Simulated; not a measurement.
# Zn4Mn2Au2, a composed functional: a self-consistent calculation at fixed positions

Program: an electronic-structure code (development build), plane waves with its own PAW datasets. The cell is a slab in vacuum. It was generated, and needn't be a real material.

## Input

Lengths are in Å, energies in eV and positions fractional. Keys for the starting density, mixing and convergence are left out.

```yaml
crystal:
  lattice:
    - [4.429399, 0.0, 0.0]
    - [0.03361, 4.372269, 0.0]
    - [0.0, 0.0, 18.067192]
  atoms:
    - { symbol: Zn, position: [0.239377, 0.1049, 0.124492] }
    - { symbol: Zn, position: [0.867318, 0.65452, 0.298156] }
    - { symbol: Zn, position: [0.825227, 0.594923, 0.125596] }
    - { symbol: Zn, position: [0.331161, 0.070231, 0.299915] }
    - { symbol: Mn, position: [0.854554, 0.081714, 0.041745] }
    - { symbol: Mn, position: [0.413633, 0.565717, 0.221899] }
    - { symbol: Au, position: [0.354706, 0.631611, 0.032054] }
    - { symbol: Au, position: [0.830471, 0.081188, 0.214661] }
kpoints:
  mp_grid: { grid: [4, 4, 1], shift: [0.5, 0.5, 0.0] }
magnetization:
  spin_polarized: false
scf:
  occupations: { method: fermi_dirac }
  lower_state_search: "off"
hamiltonian:
  pseudopotentials: { kind: paw }
  xc: { exchange: r2scan, correlation: pbesol }
basis:
  ecutwfc: 500
```

## Result

- Free energy: -47484.6307 eV per cell, -5935.5788 eV per atom (its zero depends on the PAW datasets)
- Energy extrapolated to zero smearing: -47484.5060 eV per cell
- Valence electrons: 116
- k-points at the start of the run: 8
- Spin: not polarised

Electrons near each atom are the smooth valence density's integral over a sphere (radii in Å: Zn 1.40, Mn 1.40, Au 1.40). The spheres may overlap, only waves up to 11 Å⁻¹ are summed, and the values aren't ionic charges.

| Atom | Electrons |
|---|---|
| Zn 1 | 11.47 |
| Zn 2 | 11.25 |
| Zn 3 | 11.36 |
| Zn 4 | 11.14 |
| Mn 5 | 14.09 |
| Mn 6 | 14.32 |
| Au 7 | 17.74 |
| Au 8 | 18.02 |

Long-wave Fourier components of the smooth valence density, as the integral over the cell of the density times exp(-iG·r), in electrons:

| h k l | d, Å | Re | Im |
|---|---|---|---|
| 0 0 1 | 18.067 | 49.0 | -79.8 |
| 0 0 2 | 9.034 | -19.4 | -36.5 |
| 0 0 3 | 6.022 | 8.08 | 3.52 |
| 0 0 4 | 4.517 | 22.6 | -21.0 |
| 1 0 0 | 4.429 | 1.95 | 2.17 |
| 0 1 0 | 4.372 | 5.21 | 6.16 |
| 1 0 1 | 4.302 | 5.91 | -2.83 |
| 1 0 -1 | 4.302 | -3.42 | 1.38 |
| 0 1 1 | 4.250 | 1.93 | -2.40 |
| 0 1 -1 | 4.250 | -1.82 | 7.75 |
| 1 0 2 | 3.977 | 3.64 | -10.8 |
| 1 0 -2 | 3.977 | -3.32 | -3.11 |
| 0 1 2 | 3.936 | -6.05 | 2.39 |
| 0 1 -2 | 3.936 | -0.50 | 3.84 |

This state isn't known to be the ground state. Spin polarisation was switched off, and a magnetic state may lie much lower.
